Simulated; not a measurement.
# Cu4I4, r2SCAN: a self-consistent calculation at fixed positions

Program: an electronic-structure code (development build), plane waves with its own PAW datasets. The cell is strained, with displaced atoms. It was generated, and needn't be a real material.

## Input

Lengths are in Å, energies in eV and positions fractional. Keys for the starting density, mixing and convergence are left out.

```yaml
crystal:
  lattice:
    - [-6.430348, 3.299558, 2.894146]
    - [3.271221, -3.395633, 5.996461]
    - [3.044871, 3.029061, -0.07011]
  atoms:
    - { symbol: Cu, position: [0.024107, 0.029944, 0.012958] }
    - { symbol: Cu, position: [0.00733, 0.531314, 0.476254] }
    - { symbol: Cu, position: [0.479514, 0.745891, 0.333368] }
    - { symbol: Cu, position: [0.538147, 0.237209, 0.73427] }
    - { symbol: I, position: [0.150697, 0.20785, 0.547362] }
    - { symbol: I, position: [0.157138, 0.67966, 0.104316] }
    - { symbol: I, position: [0.586684, 0.980331, 0.839637] }
    - { symbol: I, position: [0.693175, 0.409463, 0.390504] }
kpoints:
  mp_grid: { grid: [3, 3, 5], shift: [0.5, 0.5, 0.0] }
magnetization:
  spin_polarized: false
scf:
  occupations: { method: fermi_dirac }
  lower_state_search: "off"
hamiltonian:
  pseudopotentials: { kind: paw }
  xc: r2scan
basis:
  ecutwfc: 500
```

## Result

- Free energy: -56635.7874 eV per cell, -7079.4734 eV per atom (its zero depends on the PAW datasets)
- Energy extrapolated to zero smearing: -56635.7874 eV per cell
- Valence electrons: 144
- k-points at the start of the run: 23
- Spin: not polarised

Electrons near each atom are the smooth valence density's integral over a sphere (radii in Å: Cu 1.40, I 1.40). The spheres may overlap, only waves up to 11 Å⁻¹ are summed, and the values aren't ionic charges.

| Atom | Electrons |
|---|---|
| Cu 1 | 18.26 |
| Cu 2 | 18.76 |
| Cu 3 | 18.45 |
| Cu 4 | 18.99 |
| I 5 | 15.13 |
| I 6 | 15.26 |
| I 7 | 15.38 |
| I 8 | 15.26 |

Long-wave Fourier components of the smooth valence density, as its integral over the cell times exp(-iG·r), in electrons:

| h k l | d, Å | Re | Im |
|---|---|---|---|
| 0 1 0 | 7.345 | 0.78 | -7.15 |
| 1 0 0 | 7.170 | -0.64 | -4.49 |
| 1 -1 0 | 6.001 | -22.6 | -3.35 |
| 1 1 0 | 4.554 | 1.76 | -3.15 |
| 1 0 -1 | 4.141 | 13.2 | 8.71 |
| 0 0 1 | 4.085 | -14.7 | -3.01 |
| 0 1 -1 | 3.739 | 3.71 | -10.2 |
| 1 -2 0 | 3.697 | 62.9 | 43.9 |
| 1 -1 -1 | 3.687 | -2.81 | 2.56 |
| 0 2 0 | 3.672 | -3.27 | -16.7 |
| 2 -1 0 | 3.630 | 29.6 | -12.4 |
| 2 0 0 | 3.585 | 47.8 | -48.8 |
| 1 1 -1 | 3.532 | 55.2 | 40.4 |
| 0 1 1 | 3.422 | 69.8 | 33.5 |

This state isn't known to be the ground state.
